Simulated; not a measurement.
# Te2W4, r2SCAN: a self-consistent calculation at fixed positions

Program: an electronic-structure code (development build), plane waves with its own PAW datasets. The cell is a known structure type with other elements put in, then strained and with its atoms displaced. It was generated, and needn't be a real material.

## Input

Lengths are in Å, energies in eV and positions fractional. Keys for the starting density, mixing and convergence are left out.

```yaml
crystal:
  lattice:
    - [-0.012175, 4.02896, 4.065078]
    - [4.039237, -0.034138, 4.08704]
    - [4.040064, 4.05175, -0.034965]
  atoms:
    - { symbol: Te, position: [0.963061, 0.985531, 0.01027] }
    - { symbol: Te, position: [0.257637, 0.24032, 0.263807] }
    - { symbol: W, position: [0.577553, 0.680922, 0.62364] }
    - { symbol: W, position: [0.109468, 0.689393, 0.554131] }
    - { symbol: W, position: [0.618093, 0.621937, 0.107276] }
    - { symbol: W, position: [0.586671, 0.163339, 0.627028] }
kpoints:
  mp_grid: { grid: [4, 4, 4], shift: [0.0, 0.0, 0.5] }
magnetization:
  spin_polarized: false
scf:
  occupations: { method: fermi_dirac }
  lower_state_search: "off"
hamiltonian:
  pseudopotentials: { kind: paw }
  xc: r2scan
basis:
  ecutwfc: 500
```

## Result

- Free energy: -55570.7435 eV per cell, -9261.7906 eV per atom (its zero depends on the PAW datasets)
- Energy extrapolated to zero smearing: -55570.6483 eV per cell
- Valence electrons: 88
- k-points at the start of the run: 32
- Spin: not polarised

Electrons near each atom are the smooth valence density's integral over a sphere (radii in Å: Te 1.40, W 1.40). The spheres may overlap, only waves up to 11 Å⁻¹ are summed, and the values aren't ionic charges.

| Atom | Electrons |
|---|---|
| Te 1 | 13.94 |
| Te 2 | 13.94 |
| W 3 | 12.25 |
| W 4 | 12.24 |
| W 5 | 12.22 |
| W 6 | 12.21 |

Long-wave Fourier components of the smooth valence density, as its integral over the cell times exp(-iG·r), in electrons:

| h k l | d, Å | Re | Im |
|---|---|---|---|
| 0 0 1 | 4.717 | -5.27 | -1.31 |
| 0 1 0 | 4.715 | 2.65 | 6.37 |
| 1 0 0 | 4.682 | -6.41 | 1.22 |
| 1 1 1 | 4.663 | 0.79 | -1.72 |
| 1 1 0 | 4.093 | 2.46 | 3.08 |
| 1 0 1 | 4.057 | -1.45 | 2.66 |
| 0 1 1 | 4.046 | -1.70 | 0.76 |
| 0 1 -1 | 2.902 | 15.4 | -2.79 |
| 1 0 -1 | 2.882 | 17.7 | 9.52 |
| 1 2 1 | 2.873 | 18.0 | 6.86 |
| 1 -1 0 | 2.869 | 18.2 | -1.71 |
| 2 1 1 | 2.862 | 17.0 | 2.99 |
| 1 1 2 | 2.861 | 17.0 | 2.35 |
| 1 1 -1 | 2.475 | 12.1 | -14.2 |

This state isn't known to be the ground state.
